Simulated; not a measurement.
# Zr2Rb4Cl12, PBE: a self-consistent calculation at fixed positions

Program: an electronic-structure code (development build), plane waves with its own PAW datasets. The cell is disordered. It was generated, and needn't be a real material.

## Input

Lengths are in Å, energies in eV and positions fractional. Keys for the starting density, mixing and convergence are left out.

```yaml
crystal:
  lattice:
    - [7.031858, 1.179227, 0.019361]
    - [1.343168, 8.433858, -0.143715]
    - [1.01387, -0.516788, 9.481047]
  atoms:
    - { symbol: Zr, position: [0.901139, 0.013432, 0.00888] }
    - { symbol: Zr, position: [0.406351, 0.98915, 0.946731] }
    - { symbol: Rb, position: [0.021969, 0.360905, 0.823667] }
    - { symbol: Rb, position: [0.837305, 0.946414, 0.401028] }
    - { symbol: Rb, position: [0.636509, 0.629676, 0.164251] }
    - { symbol: Rb, position: [0.230058, 0.479086, 0.409632] }
    - { symbol: Cl, position: [0.444223, 0.497577, 0.703073] }
    - { symbol: Cl, position: [0.378818, 0.392862, 0.038694] }
    - { symbol: Cl, position: [0.233658, 0.02568, 0.253599] }
    - { symbol: Cl, position: [0.856024, 0.69163, 0.652107] }
    - { symbol: Cl, position: [0.50943, 0.152569, 0.200252] }
    - { symbol: Cl, position: [0.430871, 0.172122, 0.60558] }
    - { symbol: Cl, position: [0.479912, 0.781845, 0.672505] }
    - { symbol: Cl, position: [0.314405, 0.84013, 0.452278] }
    - { symbol: Cl, position: [0.286714, 0.676132, 0.936399] }
    - { symbol: Cl, position: [0.044088, 0.299774, 0.163602] }
    - { symbol: Cl, position: [0.723315, 0.47303, 0.496886] }
    - { symbol: Cl, position: [0.743187, 0.134564, 0.729005] }
kpoints:
  mp_grid: { grid: [3, 3, 2], shift: [0.5, 0.5, 0.0] }
magnetization:
  spin_polarized: false
scf:
  occupations: { method: fermi_dirac, width: 0.0557 }
  lower_state_search: "off"
hamiltonian:
  pseudopotentials: { kind: paw }
  xc: pbe
basis:
  ecutwfc: 420
```

## Result

- Free energy: -34398.7867 eV per cell, -1911.0437 eV per atom (its zero depends on the PAW datasets)
- Energy extrapolated to zero smearing: -34398.6890 eV per cell
- Valence electrons: 144
- k-points at the start of the run: 10
- Spin: not polarised

Electrons near each atom are the smooth valence density's integral over a sphere (radii in Å: Zr 1.40, Rb 1.40, Cl 1.28). The spheres may overlap, only waves up to 11 Å⁻¹ are summed, and the values aren't ionic charges.

| Atom | Electrons |
|---|---|
| Zr 1 | 9.59 |
| Zr 2 | 9.58 |
| Rb 3 | 7.46 |
| Rb 4 | 7.45 |
| Rb 5 | 7.45 |
| Rb 6 | 7.45 |
| Cl 7 | 6.07 |
| Cl 8 | 6.18 |
| Cl 9 | 6.15 |
| Cl 10 | 6.16 |
| Cl 11 | 6.18 |
| Cl 12 | 6.14 |
| Cl 13 | 6.08 |
| Cl 14 | 6.12 |
| Cl 15 | 6.10 |
| Cl 16 | 6.17 |
| Cl 17 | 6.12 |
| Cl 18 | 6.10 |

Long-wave Fourier components of the smooth valence density, as the integral over the cell of the density times exp(-iG·r), in electrons:

| h k l | d, Å | Re | Im |
|---|---|---|---|
| 0 0 1 | 9.464 | 5.25 | 2.85 |
| 0 1 0 | 8.064 | 7.20 | -3.71 |
| 1 0 0 | 6.709 | -15.6 | -7.91 |
| 0 1 -1 | 6.430 | 14.4 | -2.88 |
| 1 1 0 | 6.255 | -1.52 | -2.35 |
| 0 1 1 | 5.883 | 5.85 | -15.4 |
| 1 0 1 | 5.818 | -2.84 | -12.2 |
| 1 1 1 | 5.327 | -0.68 | -1.50 |
| 1 0 -1 | 5.183 | 7.84 | -2.36 |
| 1 1 -1 | 5.116 | 4.52 | -4.84 |
| 0 0 2 | 4.732 | 6.17 | -6.78 |
| 1 -1 0 | 4.489 | 2.17 | 10.0 |
| 1 -1 1 | 4.279 | -4.48 | -1.27 |
| 0 1 -2 | 4.252 | 9.46 | 1.95 |

This state isn't known to be the ground state.
